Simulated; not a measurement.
# AsH3, a composed functional: a self-consistent calculation at fixed positions

Program: an electronic-structure code (development build), plane waves with its own PAW datasets. The system is an isolated atom, molecule or cluster in a periodic box.

## Input

Lengths are in Å, energies in eV and positions fractional. Keys for the starting density, mixing and convergence are left out.

```yaml
crystal:
  lattice:
    - [13.360402, 0.0, 0.0]
    - [0.0, 13.55112, 0.0]
    - [0.0, 0.0, 13.254036]
  atoms:
    - { symbol: As, position: [0.452798844, 0.541348375, 0.552723713] }
    - { symbol: H, position: [0.561689166, 0.567857936, 0.558171663] }
    - { symbol: H, position: [0.463274373, 0.432142064, 0.544421139] }
    - { symbol: H, position: [0.438310834, 0.562905767, 0.441828337] }
kpoints:
  mp_grid: { grid: [1, 1, 1], shift: [0.0, 0.0, 0.0] }
magnetization:
  spin_polarized: false
scf:
  occupations: { method: gaussian, width: 0.0909 }
  lower_state_search: "off"
hamiltonian:
  pseudopotentials: { kind: paw }
  xc: { exchange: slater, correlation: lyp }
basis:
  ecutwfc: 420
```

## Result

- Free energy: -4780.1760 eV per cell, -1195.0440 eV per atom (its zero depends on the PAW datasets)
- Energy extrapolated to zero smearing: -4780.1760 eV per cell
- Valence electrons: 18
- k-points at the start of the run: 1
- Spin: not polarised

Electrons near each atom are the smooth valence density's integral over a sphere (radii in Å: As 1.40, H 0.66). The spheres may overlap, only waves up to 11 Å⁻¹ are summed, and the values aren't ionic charges.

| Atom | Electrons |
|---|---|
| As 1 | 14.54 |
| H 2 | 0.67 |
| H 3 | 0.68 |
| H 4 | 0.67 |

Long-wave Fourier components of the smooth valence density, as its integral over the cell times exp(-iG·r), in electrons:

| h k l | d, Å | Re | Im |
|---|---|---|---|
| 0 1 0 | 13.551 | -16.8 | 4.15 |
| 1 0 0 | 13.360 | -16.7 | -4.52 |
| 0 0 1 | 13.254 | -16.6 | 5.05 |
| 1 1 0 | 9.514 | 16.7 | 0.42 |
| 1 -1 0 | 9.514 | 14.7 | 8.10 |
| 0 1 1 | 9.475 | 14.4 | -8.55 |
| 0 1 -1 | 9.475 | 16.6 | 0.93 |
| 1 0 1 | 9.409 | 16.6 | -0.54 |
| 1 0 -1 | 9.409 | 14.2 | 8.86 |
| 1 1 1 | 7.729 | -15.5 | 4.27 |
| 1 1 -1 | 7.729 | -15.3 | -5.06 |
| 1 -1 1 | 7.729 | -15.7 | -3.27 |
| 1 -1 -1 | 7.729 | -11.3 | -11.6 |
| 0 2 0 | 6.776 | 13.7 | -7.46 |

This state isn't known to be the ground state.
